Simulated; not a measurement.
# As2Te2, r2SCAN: a self-consistent calculation at fixed positions

Program: an electronic-structure code (development build), plane waves with its own PAW datasets. The cell is a known structure type with other elements put in, at an estimated volume. It was generated, and needn't be a real material.

## Input

Lengths are in Å, energies in eV and positions fractional. Keys for the starting density, mixing and convergence are left out.

```yaml
crystal:
  lattice:
    - [2.359696, 4.087108, 0.0]
    - [-2.359696, 4.087108, 0.0]
    - [0.0, 0.0, 7.653349]
  atoms:
    - { symbol: As, position: [0.33333, 0.33334, 0.0] }
    - { symbol: As, position: [0.66666, 0.66667, 0.5] }
    - { symbol: Te, position: [0.33333, 0.33334, 0.385] }
    - { symbol: Te, position: [0.66666, 0.66667, 0.885] }
kpoints:
  mp_grid: { grid: [5, 5, 3], shift: [0.0, 0.0, 0.0] }
magnetization:
  spin_polarized: false
scf:
  occupations: { method: methfessel_paxton, width: 0.0445 }
  lower_state_search: "off"
hamiltonian:
  pseudopotentials: { kind: paw }
  xc: r2scan
basis:
  ecutwfc: 500
```

## Result

- Free energy: -23716.3439 eV per cell, -5929.0860 eV per atom (its zero depends on the PAW datasets)
- Energy extrapolated to zero smearing: -23716.3437 eV per cell
- Valence electrons: 62
- k-points at the start of the run: 10
- Spin: not polarised

Electrons near each atom are the smooth valence density's integral over a sphere (radii in Å: As 1.40, Te 1.40). The spheres may overlap, only waves up to 11 Å⁻¹ are summed, and the values aren't ionic charges.

| Atom | Electrons |
|---|---|
| As 1 | 13.74 |
| As 2 | 13.74 |
| Te 3 | 13.95 |
| Te 4 | 13.95 |

Long-wave Fourier components of the smooth valence density, as its integral over the cell times exp(-iG·r), in electrons:

| h k l | d, Å | Re | Im |
|---|---|---|---|
| 0 1 0 | 4.087 | -23.4 | 0.00 |
| 1 0 0 | 4.087 | -23.4 | 0.00 |
| 1 1 0 | 4.087 | -23.4 | 0.00 |
| 0 0 2 | 3.827 | 25.6 | 22.1 |
| 1 1 1 | 3.605 | 12.3 | 5.26 |
| 1 1 -1 | 3.605 | -12.3 | 5.26 |
| 0 1 1 | 3.605 | -12.3 | -5.26 |
| 0 1 -1 | 3.605 | 12.3 | -5.26 |
| 1 0 1 | 3.605 | -12.3 | -5.26 |
| 1 0 -1 | 3.605 | 12.3 | -5.26 |
| 1 1 2 | 2.793 | -10.6 | -8.68 |
| 1 1 -2 | 2.793 | -10.6 | 8.68 |
| 0 1 2 | 2.793 | -10.6 | -8.68 |
| 0 1 -2 | 2.793 | -10.6 | 8.68 |

This state isn't known to be the ground state.
